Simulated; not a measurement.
# Mn2O4, PBE +U: a self-consistent calculation at fixed positions

Program: an electronic-structure code (development build), plane waves with its own PAW datasets. The cell is a known structure type with other elements put in, at an estimated volume. It was generated, and needn't be a real material.

## Input

Lengths are in Å, energies in eV and positions fractional. Keys for the starting density, mixing and convergence are left out.

```yaml
crystal:
  lattice:
    - [4.50592097, 0.0, 0.0]
    - [0.0, 4.50592097, 0.0]
    - [0.0, 0.0, 2.9619747]
  atoms:
    - { symbol: Mn, position: [0.0, 0.0, 0.0], spin: 3.0 }
    - { symbol: Mn, position: [0.5, 0.5, 0.5], spin: 3.0 }
    - { symbol: O, position: [0.304, 0.304, 0.0] }
    - { symbol: O, position: [0.696, 0.696, 0.0] }
    - { symbol: O, position: [0.804, 0.196, 0.5] }
    - { symbol: O, position: [0.196, 0.804, 0.5] }
kpoints:
  mp_grid: { grid: [4, 4, 6], shift: [0.0, 0.0, 0.0] }
magnetization:
  spin_polarized: true
scf:
  occupations: { method: fermi_dirac, width: 0.0212 }
hamiltonian:
  pseudopotentials: { kind: paw }
  xc: pbe
  hubbard:
    projectors: all-electron-ortho-atomic
    sites: [{ species: Mn, l: d, u_eff: 4.25 }]
basis:
  ecutwfc: 420
```

## Result

- Free energy: -10061.8071 eV per cell, -1676.9678 eV per atom (its zero depends on the PAW datasets)
- Energy extrapolated to zero smearing: -10061.8057 eV per cell
- Valence electrons: 54
- k-points at the start of the run: 24
- Spin: collinear
- Total spin moment of the cell: about 6.0 μB

Electrons near each atom are the smooth valence density's integral over a sphere (radii in Å: Mn 1.40, O 0.95). The spheres may overlap, only waves up to 11 Å⁻¹ are summed, and the values aren't ionic charges. The spin moments are the program's own, from other spheres that don't overlap.

| Atom | Electrons | Spin moment, μB |
|---|---|---|
| Mn 1 | 15.33 | 2.92 |
| Mn 2 | 15.33 | 2.92 |
| O 3 | 5.69 | -0.16 |
| O 4 | 5.69 | -0.16 |
| O 5 | 5.69 | -0.16 |
| O 6 | 5.69 | -0.16 |

Long-wave Fourier components of the smooth valence density, as its integral over the cell times exp(-iG·r), in electrons:

| h k l | d, Å | Re | Im |
|---|---|---|---|
| 1 1 0 | 3.186 | 22.9 | 0.00 |
| 1 -1 0 | 3.186 | 22.9 | 0.00 |
| 0 1 1 | 2.475 | 12.7 | 0.00 |
| 0 1 -1 | 2.475 | 12.7 | 0.00 |
| 1 0 1 | 2.475 | 12.7 | 0.00 |
| 1 0 -1 | 2.475 | 12.7 | 0.00 |
| 0 2 0 | 2.253 | 5.86 | 0.00 |
| 2 0 0 | 2.253 | 5.86 | 0.00 |
| 1 1 1 | 2.169 | -11.9 | 0.00 |
| 1 1 -1 | 2.169 | -11.9 | 0.00 |
| 1 -1 1 | 2.169 | 11.9 | 0.00 |
| 1 -1 -1 | 2.169 | 11.9 | 0.00 |
| 1 2 0 | 2.015 | 7.23 | 0.00 |
| 1 -2 0 | 2.015 | -7.23 | 0.00 |

This state isn't known to be the ground state.
